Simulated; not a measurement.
# AgRhHg2As2S6, PBE: a self-consistent calculation at fixed positions

Program: an electronic-structure code (development build), plane waves with its own PAW datasets. The cell is a crystal's, with a point defect. It was generated, and needn't be a real material.

## Input

Lengths are in Å, energies in eV and positions fractional. Keys for the starting density, mixing and convergence are left out.

```yaml
crystal:
  lattice:
    - [-7.408915, 0.056459, -0.07532]
    - [-1.282636, -5.51648, 2.925345]
    - [-1.365039, 5.53605, 2.923369]
  atoms:
    - { symbol: Ag, position: [0.743558, 0.970289, 0.033929] }
    - { symbol: Rh, position: [0.277016, 0.011066, 0.963046] }
    - { symbol: Hg, position: [0.204524, 0.722515, 0.355937] }
    - { symbol: Hg, position: [0.697785, 0.353024, 0.727886] }
    - { symbol: As, position: [0.728658, 0.65675, 0.344312] }
    - { symbol: As, position: [0.209608, 0.354643, 0.675818] }
    - { symbol: S, position: [0.544859, 0.417111, 0.439231] }
    - { symbol: S, position: [0.076186, 0.456111, 0.4272] }
    - { symbol: S, position: [0.025708, 0.164704, 0.741977] }
    - { symbol: S, position: [0.527098, 0.765193, 0.18023] }
    - { symbol: S, position: [0.572405, 0.01743, 0.771252] }
    - { symbol: S, position: [0.052704, 0.753128, 0.033039] }
kpoints:
  mp_grid: { grid: [3, 4, 4], shift: [0.0, 0.0, 0.0] }
magnetization:
  spin_polarized: false
scf:
  occupations: { method: fermi_dirac }
  lower_state_search: "off"
hamiltonian:
  pseudopotentials: { kind: paw }
  xc: pbe
basis:
  ecutwfc: 420
```

## Result

- Free energy: -56743.1868 eV per cell, -4728.5989 eV per atom (its zero depends on the PAW datasets)
- Energy extrapolated to zero smearing: -56743.0811 eV per cell
- Valence electrons: 142
- k-points at the start of the run: 26
- Spin: not polarised

Electrons near each atom are the smooth valence density's integral over a sphere (radii in Å: Ag 1.40, Rh 1.40, Hg 1.40, As 1.40, S 1.32). The spheres may overlap, only waves up to 11 Å⁻¹ are summed, and the values aren't ionic charges.

| Atom | Electrons |
|---|---|
| Ag 1 | 18.16 |
| Rh 2 | 15.99 |
| Hg 3 | 18.77 |
| Hg 4 | 18.64 |
| As 5 | 14.07 |
| As 6 | 14.35 |
| S 7 | 5.29 |
| S 8 | 5.42 |
| S 9 | 5.55 |
| S 10 | 5.48 |
| S 11 | 5.50 |
| S 12 | 5.42 |

Long-wave Fourier components of the smooth valence density, as its integral over the cell times exp(-iG·r), in electrons:

| h k l | d, Å | Re | Im |
|---|---|---|---|
| 1 0 0 | 6.780 | -2.59 | 1.95 |
| 0 1 -1 | 5.526 | -4.39 | 1.14 |
| 0 1 0 | 5.188 | 1.58 | 6.81 |
| 0 0 1 | 5.188 | 2.90 | 4.37 |
| 1 0 1 | 5.109 | -5.12 | 6.43 |
| 1 1 0 | 5.061 | 0.68 | 0.81 |
| 1 -1 1 | 4.313 | 4.21 | 1.10 |
| 1 1 -1 | 4.255 | -12.2 | 1.18 |
| 1 -1 0 | 3.563 | -6.35 | -3.93 |
| 1 0 -1 | 3.546 | -2.73 | 9.04 |
| 2 0 1 | 3.472 | -1.90 | 12.5 |
| 2 1 0 | 3.442 | -5.15 | 9.96 |
| 2 0 0 | 3.390 | -51.9 | -31.5 |
| 1 1 1 | 3.208 | -1.44 | 1.93 |

This state isn't known to be the ground state.
